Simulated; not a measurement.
# N4GaSe8, PBE: a self-consistent calculation at fixed positions

Program: an electronic-structure code (development build), plane waves with its own PAW datasets. The cell is a known structure type with other elements put in, at an estimated volume. It was generated, and needn't be a real material.

## Input

Lengths are in Å, energies in eV and positions fractional. Keys for the starting density, mixing and convergence are left out.

```yaml
crystal:
  lattice:
    - [0.0, 4.95739, 4.95739]
    - [4.95739, 0.0, 4.95739]
    - [4.95739, 4.95739, 0.0]
  atoms:
    - { symbol: "N", position: [0.606, 0.606, 0.606] }
    - { symbol: "N", position: [0.182, 0.606, 0.606] }
    - { symbol: "N", position: [0.606, 0.606, 0.182] }
    - { symbol: "N", position: [0.606, 0.182, 0.606] }
    - { symbol: Ga, position: [0.0, 0.0, 0.0] }
    - { symbol: Se, position: [0.3707, 0.3707, 0.3707] }
    - { symbol: Se, position: [0.8879, 0.3707, 0.3707] }
    - { symbol: Se, position: [0.3707, 0.3707, 0.8879] }
    - { symbol: Se, position: [0.3707, 0.8879, 0.3707] }
    - { symbol: Se, position: [0.8642, 0.8642, 0.8642] }
    - { symbol: Se, position: [0.4074, 0.8642, 0.8642] }
    - { symbol: Se, position: [0.8642, 0.8642, 0.4074] }
    - { symbol: Se, position: [0.8642, 0.4074, 0.8642] }
kpoints:
  mp_grid: { grid: [3, 3, 3], shift: [0.0, 0.0, 0.0] }
magnetization:
  spin_polarized: false
scf:
  occupations: { method: gaussian, width: 0.0107 }
  lower_state_search: "off"
hamiltonian:
  pseudopotentials: { kind: paw }
  xc: pbe
basis:
  ecutwfc: 420
```

## Result

- Free energy: -49054.7796 eV per cell, -3773.4446 eV per atom (its zero depends on the PAW datasets)
- Energy extrapolated to zero smearing: -49054.7789 eV per cell
- Valence electrons: 161
- k-points at the start of the run: 4
- Spin: not polarised

Electrons near each atom are the smooth valence density's integral over a sphere (radii in Å: N 1.02, Ga 1.40, Se 1.40). The spheres may overlap, only waves up to 11 Å⁻¹ are summed, and the values aren't ionic charges.

| Atom | Electrons |
|---|---|
| N 1 | 4.30 |
| N 2 | 4.30 |
| N 3 | 4.30 |
| N 4 | 4.30 |
| Ga 5 | 12.51 |
| Se 6 | 14.65 |
| Se 7 | 14.65 |
| Se 8 | 14.65 |
| Se 9 | 14.65 |
| Se 10 | 14.86 |
| Se 11 | 14.86 |
| Se 12 | 14.86 |
| Se 13 | 14.86 |

Long-wave Fourier components of the smooth valence density, as its integral over the cell times exp(-iG·r), in electrons:

| h k l | d, Å | Re | Im |
|---|---|---|---|
| 0 0 1 | 5.724 | 0.66 | 6.88 |
| 0 1 0 | 5.724 | 0.66 | 6.88 |
| 1 0 0 | 5.724 | 0.66 | 6.88 |
| 1 1 1 | 5.724 | 0.66 | -6.88 |
| 0 1 1 | 4.957 | 4.85 | 0.00 |
| 1 0 1 | 4.957 | 4.85 | 0.00 |
| 1 1 0 | 4.957 | 4.85 | 0.00 |
| 0 1 -1 | 3.505 | 11.5 | 0.00 |
| 1 0 -1 | 3.505 | 11.5 | 0.00 |
| 1 1 2 | 3.505 | 11.5 | 0.00 |
| 1 2 1 | 3.505 | 11.5 | 0.00 |
| 1 -1 0 | 3.505 | 11.5 | 0.00 |
| 2 1 1 | 3.505 | 11.5 | 0.00 |
| 0 1 2 | 2.989 | 12.2 | 3.32 |

This state isn't known to be the ground state.
